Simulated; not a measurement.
# LaPb2, r2SCAN: a self-consistent calculation at fixed positions

Program: an electronic-structure code (development build), plane waves with its own PAW datasets. The cell is a known structure type with other elements put in, at an estimated volume. It was generated, and needn't be a real material.

## Input

Lengths are in Å, energies in eV and positions fractional. Keys for the starting density, mixing and convergence are left out.

```yaml
crystal:
  lattice:
    - [0.0, 3.45044, 3.45044]
    - [3.45044, 0.0, 3.45044]
    - [3.45044, 3.45044, 0.0]
  atoms:
    - { symbol: La, position: [0.0, 0.0, 0.0] }
    - { symbol: Pb, position: [0.25, 0.25, 0.25] }
    - { symbol: Pb, position: [0.75, 0.75, 0.75] }
kpoints:
  mp_grid: { grid: [5, 5, 5], shift: [0.0, 0.0, 0.0] }
magnetization:
  spin_polarized: false
scf:
  occupations: { method: fermi_dirac }
  lower_state_search: "off"
hamiltonian:
  pseudopotentials: { kind: paw }
  xc: r2scan
basis:
  ecutwfc: 500
```

## Result

- Free energy: -30105.6529 eV per cell, -10035.2176 eV per atom (its zero depends on the PAW datasets)
- Energy extrapolated to zero smearing: -30105.6196 eV per cell
- Valence electrons: 39
- k-points at the start of the run: 10
- Spin: not polarised

Electrons near each atom are the smooth valence density's integral over a sphere (radii in Å: La 1.40, Pb 1.40). The spheres may overlap, only waves up to 11 Å⁻¹ are summed, and the values aren't ionic charges.

| Atom | Electrons |
|---|---|
| La 1 | 8.53 |
| Pb 2 | 12.29 |
| Pb 3 | 12.29 |

Long-wave Fourier components of the smooth valence density, as its integral over the cell times exp(-iG·r), in electrons:

| h k l | d, Å | Re | Im |
|---|---|---|---|
| 0 0 1 | 3.984 | 5.91 | 0.00 |
| 0 1 0 | 3.984 | 5.91 | 0.00 |
| 1 0 0 | 3.984 | 5.91 | 0.00 |
| 1 1 1 | 3.984 | 5.91 | 0.00 |
| 0 1 1 | 3.450 | -12.2 | 0.00 |
| 1 0 1 | 3.450 | -12.2 | 0.00 |
| 1 1 0 | 3.450 | -12.2 | 0.00 |
| 0 1 -1 | 2.440 | 14.2 | 0.00 |
| 1 0 -1 | 2.440 | 14.2 | 0.00 |
| 1 1 2 | 2.440 | 14.2 | 0.00 |
| 1 2 1 | 2.440 | 14.2 | 0.00 |
| 1 -1 0 | 2.440 | 14.2 | 0.00 |
| 2 1 1 | 2.440 | 14.2 | 0.00 |
| 0 1 2 | 2.081 | 1.59 | 0.00 |

This state isn't known to be the ground state.
